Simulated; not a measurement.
# Pb2Zn2O2S2CdN2Br2, PBE: a self-consistent calculation at fixed positions

Program: an electronic-structure code (development build), plane waves with its own PAW datasets. The cell is a stack of two films. It was generated, and needn't be a real material.

## Input

Lengths are in Å, energies in eV and positions fractional. Keys for the starting density, mixing and convergence are left out.

```yaml
crystal:
  lattice:
    - [7.333207, 0.003265, -0.019163]
    - [0.001814, 4.032931, 0.023339]
    - [-0.027656, 0.060645, 10.56166]
  atoms:
    - { symbol: Pb, position: [0.56613, 0.899026, 0.335026] }
    - { symbol: Pb, position: [0.279764, 0.416172, 0.120801] }
    - { symbol: Zn, position: [0.912996, 0.87094, 0.102778] }
    - { symbol: Zn, position: [0.910948, 0.372434, 0.326073] }
    - { symbol: O, position: [0.405495, 0.923913, 0.094695] }
    - { symbol: O, position: [0.415486, 0.388558, 0.326867] }
    - { symbol: S, position: [0.096838, 0.861285, 0.332272] }
    - { symbol: S, position: [0.744158, 0.382068, 0.105374] }
    - { symbol: Cd, position: [0.940361, 0.903514, 0.708744] }
    - { symbol: "N", position: [0.66097, 0.819944, 0.83128] }
    - { symbol: "N", position: [0.159482, 0.848759, 0.576234] }
    - { symbol: Br, position: [0.144645, 0.338715, 0.815846] }
    - { symbol: Br, position: [0.659301, 0.328776, 0.604799] }
kpoints:
  mp_grid: { grid: [3, 5, 2], shift: [0.0, 0.5, 0.0] }
magnetization:
  spin_polarized: false
scf:
  occupations: { method: fermi_dirac }
  lower_state_search: "off"
hamiltonian:
  pseudopotentials: { kind: paw }
  xc: pbe
basis:
  ecutwfc: 420
```

## Result

- Free energy: -47966.8073 eV per cell, -3689.7544 eV per atom (its zero depends on the PAW datasets)
- Energy extrapolated to zero smearing: -47966.5474 eV per cell
- Valence electrons: 120
- k-points at the start of the run: 16
- Spin: not polarised

Electrons near each atom are the smooth valence density's integral over a sphere (radii in Å: Pb 1.40, Zn 1.40, O 0.95, S 1.32, Cd 1.40, N 1.02, Br 1.40). The spheres may overlap, only waves up to 11 Å⁻¹ are summed, and the values aren't ionic charges.

| Atom | Electrons |
|---|---|
| Pb 1 | 11.86 |
| Pb 2 | 11.92 |
| Zn 3 | 11.06 |
| Zn 4 | 11.05 |
| O 5 | 5.50 |
| O 6 | 5.53 |
| S 7 | 5.12 |
| S 8 | 5.20 |
| Cd 9 | 18.70 |
| N 10 | 4.12 |
| N 11 | 4.22 |
| Br 12 | 6.00 |
| Br 13 | 5.90 |

Long-wave Fourier components of the smooth valence density, as its integral over the cell times exp(-iG·r), in electrons:

| h k l | d, Å | Re | Im |
|---|---|---|---|
| 0 0 1 | 10.561 | 1.12 | -19.2 |
| 1 0 0 | 7.333 | 17.2 | 7.61 |
| 1 0 -1 | 6.038 | 5.21 | -23.5 |
| 1 0 1 | 6.009 | -6.44 | 10.1 |
| 0 0 2 | 5.280 | -27.1 | -13.6 |
| 1 0 -2 | 4.296 | -8.38 | 3.72 |
| 1 0 2 | 4.274 | -15.9 | -17.8 |
| 0 1 0 | 4.033 | 12.1 | 8.55 |
| 0 1 1 | 3.782 | -11.4 | 13.8 |
| 0 1 -1 | 3.753 | 6.05 | -12.3 |
| 2 0 0 | 3.667 | 13.2 | 15.1 |
| 1 1 0 | 3.535 | 1.60 | 16.6 |
| 1 -1 0 | 3.532 | 13.8 | 3.25 |
| 0 0 3 | 3.520 | 18.5 | -25.7 |

This state isn't known to be the ground state.
